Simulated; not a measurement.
# LiSi2Rh2, a composed functional: a self-consistent calculation at fixed positions

Program: an electronic-structure code (development build), plane waves with its own PAW datasets. The cell is a known structure type with other elements put in, at an estimated volume. It was generated, and needn't be a real material.

## Input

Lengths are in Å, energies in eV and positions fractional. Keys for the starting density, mixing and convergence are left out.

```yaml
crystal:
  lattice:
    - [0.0, 3.87102, 0.0]
    - [3.87102, 0.0, 0.0]
    - [1.93551, 1.93551, -4.424103]
  atoms:
    - { symbol: Li, position: [0.0, 0.0, 0.0] }
    - { symbol: Si, position: [0.375, 0.375, 0.25] }
    - { symbol: Si, position: [0.625, 0.625, 0.75] }
    - { symbol: Rh, position: [0.75, 0.25, 0.5] }
    - { symbol: Rh, position: [0.25, 0.75, 0.5] }
kpoints:
  mp_grid: { grid: [5, 5, 4], shift: [0.0, 0.0, 0.5] }
magnetization:
  spin_polarized: false
scf:
  occupations: { method: fermi_dirac, width: 0.0237 }
  lower_state_search: "off"
hamiltonian:
  pseudopotentials: { kind: paw }
  xc: { exchange: r2scan, correlation: pbe }
basis:
  ecutwfc: 500
```

## Result

- Free energy: -14315.3719 eV per cell, -2863.0744 eV per atom (its zero depends on the PAW datasets)
- Energy extrapolated to zero smearing: -14315.3683 eV per cell
- Valence electrons: 45
- k-points at the start of the run: 30
- Spin: not polarised

Electrons near each atom are the smooth valence density's integral over a sphere (radii in Å: Li 1.40, Si 1.40, Rh 1.40). The spheres may overlap, only waves up to 11 Å⁻¹ are summed, and the values aren't ionic charges.

| Atom | Electrons |
|---|---|
| Li 1 | 2.75 |
| Si 2 | 4.62 |
| Si 3 | 4.62 |
| Rh 4 | 17.04 |
| Rh 5 | 17.04 |

Long-wave Fourier components of the smooth valence density, as its integral over the cell times exp(-iG·r), in electrons:

| h k l | d, Å | Re | Im |
|---|---|---|---|
| 0 0 1 | 4.424 | -24.9 | 0.00 |
| 0 1 0 | 3.546 | -0.29 | 0.00 |
| 0 1 1 | 3.546 | -0.29 | 0.00 |
| 1 0 0 | 3.546 | -0.29 | 0.00 |
| 1 0 1 | 3.546 | -0.29 | 0.00 |
| 1 1 1 | 2.737 | -16.4 | 0.00 |
| 1 -1 0 | 2.737 | -16.4 | 0.00 |
| 0 1 2 | 2.346 | 2.18 | 0.00 |
| 0 1 -1 | 2.346 | 2.18 | 0.00 |
| 1 0 2 | 2.346 | 2.18 | 0.00 |
| 1 0 -1 | 2.346 | 2.18 | 0.00 |
| 1 1 0 | 2.328 | 18.1 | 0.00 |
| 1 1 2 | 2.328 | 18.1 | 0.00 |
| 1 -1 1 | 2.328 | 18.1 | 0.00 |

This state isn't known to be the ground state.
